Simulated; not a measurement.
# Ti2Si4, a composed functional: a self-consistent calculation at fixed positions

Program: an electronic-structure code (development build), plane waves with its own PAW datasets. The cell is strained, with displaced atoms. It was generated, and needn't be a real material.

## Input

Lengths are in Å, energies in eV and positions fractional. Keys for the starting density, mixing and convergence are left out.

```yaml
crystal:
  lattice:
    - [-4.465914, 4.844158, -0.052007]
    - [2.311099, 0.023008, 4.520124]
    - [2.221415, 2.411385, 0.055858]
  atoms:
    - { symbol: Ti, position: [0.991456, 0.973071, 0.995475], spin: 1.0 }
    - { symbol: Ti, position: [0.492854, 0.008686, 0.969697], spin: 1.0 }
    - { symbol: Si, position: [0.153214, 0.648425, 0.672236] }
    - { symbol: Si, position: [0.673017, 0.634508, 0.642744] }
    - { symbol: Si, position: [0.325291, 0.350797, 0.318782] }
    - { symbol: Si, position: [0.826087, 0.37432, 0.376933] }
kpoints:
  mp_grid: { grid: [2, 2, 4], shift: [0, 0, 0] }
magnetization:
  spin_polarized: true
scf:
  occupations: { method: fermi_dirac }
hamiltonian:
  pseudopotentials: { kind: paw }
  xc: { preset: r2scan0, exx: 0.27 }
basis:
  ecutwfc: 500
```

## Result

The hybrid ran on the mesh above. Its free energy and density were then corrected to a 3×4×6 mesh, by adding the change that an r2SCAN run showed between the two meshes.

- Free energy: -7561.6576 eV per cell, -1260.2763 eV per atom (its zero depends on the PAW datasets)
- Valence electrons: 40
- k-points at the start of the run: 12
- Spin: collinear, with every site's spin moment under 0.01 μB

Electrons near each atom are the smooth valence density's integral over a sphere (radii in Å: Ti 1.40, Si 1.40). The spheres may overlap, only waves up to 11 Å⁻¹ are summed, and the values aren't ionic charges.

| Atom | Electrons |
|---|---|
| Ti 1 | 10.84 |
| Ti 2 | 10.76 |
| Si 3 | 3.34 |
| Si 4 | 3.49 |
| Si 5 | 3.26 |
| Si 6 | 3.52 |

Long-wave Fourier components of the smooth valence density, as its integral over the cell times exp(-iG·r), in electrons:

| h k l | d, Å | Re | Im |
|---|---|---|---|
| 1 0 0 | 6.127 | 0.33 | 0.28 |
| 0 1 0 | 4.477 | 12.7 | 1.16 |
| 1 -1 0 | 4.458 | 0.00 | -2.84 |
| 1 1 0 | 3.119 | -0.40 | 1.69 |
| 0 1 1 | 3.104 | 13.5 | 2.48 |
| 2 -1 0 | 3.101 | 13.4 | 0.45 |
| 2 0 0 | 3.064 | 12.2 | 1.28 |
| 0 0 1 | 3.034 | 11.9 | 1.67 |
| 1 0 1 | 2.971 | -0.08 | -1.37 |
| 1 -1 -1 | 2.816 | 0.01 | 0.20 |
| 1 1 1 | 2.725 | -0.02 | 1.03 |
| 1 0 -1 | 2.522 | 0.09 | 0.64 |
| 2 0 1 | 2.417 | 13.1 | 2.49 |
| 1 -2 0 | 2.399 | -0.17 | -2.40 |

This state isn't known to be the ground state.
